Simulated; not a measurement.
# NiSmCl2, ωPBEh: a self-consistent calculation at fixed positions

Program: an electronic-structure code (development build), plane waves with its own PAW datasets. The cell is a known structure type with other elements put in, at an estimated volume. It was generated, and needn't be a real material.

## Input

Lengths are in Å, energies in eV and positions fractional. Keys for the starting density, mixing and convergence are left out.

```yaml
crystal:
  lattice:
    - [2.112814, 3.659498, 0.0]
    - [-2.112814, 3.659498, 0.0]
    - [0.0, -2.439665, 6.573195]
  atoms:
    - { symbol: Ni, position: [0.0, 0.0, 0.0], spin: 2.0 }
    - { symbol: Sm, position: [0.5, 0.5, 0.5], spin: 5.0 }
    - { symbol: Cl, position: [0.108, 0.108, 0.324] }
    - { symbol: Cl, position: [0.892, 0.892, 0.676] }
kpoints:
  mp_grid: { grid: [5, 5, 3], shift: [0, 0, 0] }
magnetization:
  spin_polarized: true
scf:
  occupations: { method: fermi_dirac, width: 0.0104 }
hamiltonian:
  pseudopotentials: { kind: paw }
  xc: wpbeh
basis:
  ecutwfc: 420
```

## Result

- Free energy: -16244.9830 eV per cell, -4061.2457 eV per atom (its zero depends on the PAW datasets)
- Energy extrapolated to zero smearing: -16244.9830 eV per cell
- Valence electrons: 48
- k-points at the start of the run: 24
- Spin: collinear
- Total spin moment of the cell: about 6.0 μB

Electrons near each atom are the smooth valence density's integral over a sphere (radii in Å: Ni 1.38, Sm 1.40, Cl 1.28). The spheres may overlap, only waves up to 11 Å⁻¹ are summed, and the values aren't ionic charges. The spin moments are the program's own, from other spheres that don't overlap.

| Atom | Electrons | Spin moment, μB |
|---|---|---|
| Ni 1 | 17.72 | -0.05 |
| Sm 2 | 13.96 | 5.80 |
| Cl 3 | 6.47 | -0.01 |
| Cl 4 | 6.47 | -0.01 |

Long-wave Fourier components of the smooth valence density, as its integral over the cell times exp(-iG·r), in electrons:

| h k l | d, Å | Re | Im |
|---|---|---|---|
| 0 0 1 | 6.573 | -2.08 | 0.00 |
| 0 1 0 | 3.598 | 11.2 | 0.00 |
| 1 0 0 | 3.598 | 11.2 | 0.00 |
| 1 1 -1 | 3.598 | 11.2 | 0.00 |
| 1 0 -1 | 3.431 | 26.2 | 0.00 |
| 1 1 0 | 3.431 | 26.2 | 0.00 |
| 0 1 -1 | 3.431 | 26.2 | 0.00 |
| 0 0 2 | 3.287 | 19.5 | 0.00 |
| 1 1 -2 | 2.938 | 16.1 | 0.00 |
| 0 1 1 | 2.938 | 16.1 | 0.00 |
| 1 0 1 | 2.938 | 16.1 | 0.00 |
| 1 0 -2 | 2.683 | -0.79 | 0.00 |
| 1 1 1 | 2.683 | -0.79 | 0.00 |
| 0 1 -2 | 2.683 | -0.79 | 0.00 |

This state isn't known to be the ground state. A hybrid can settle in a wrong state on a partly filled d or f shell, so these values are doubtful.
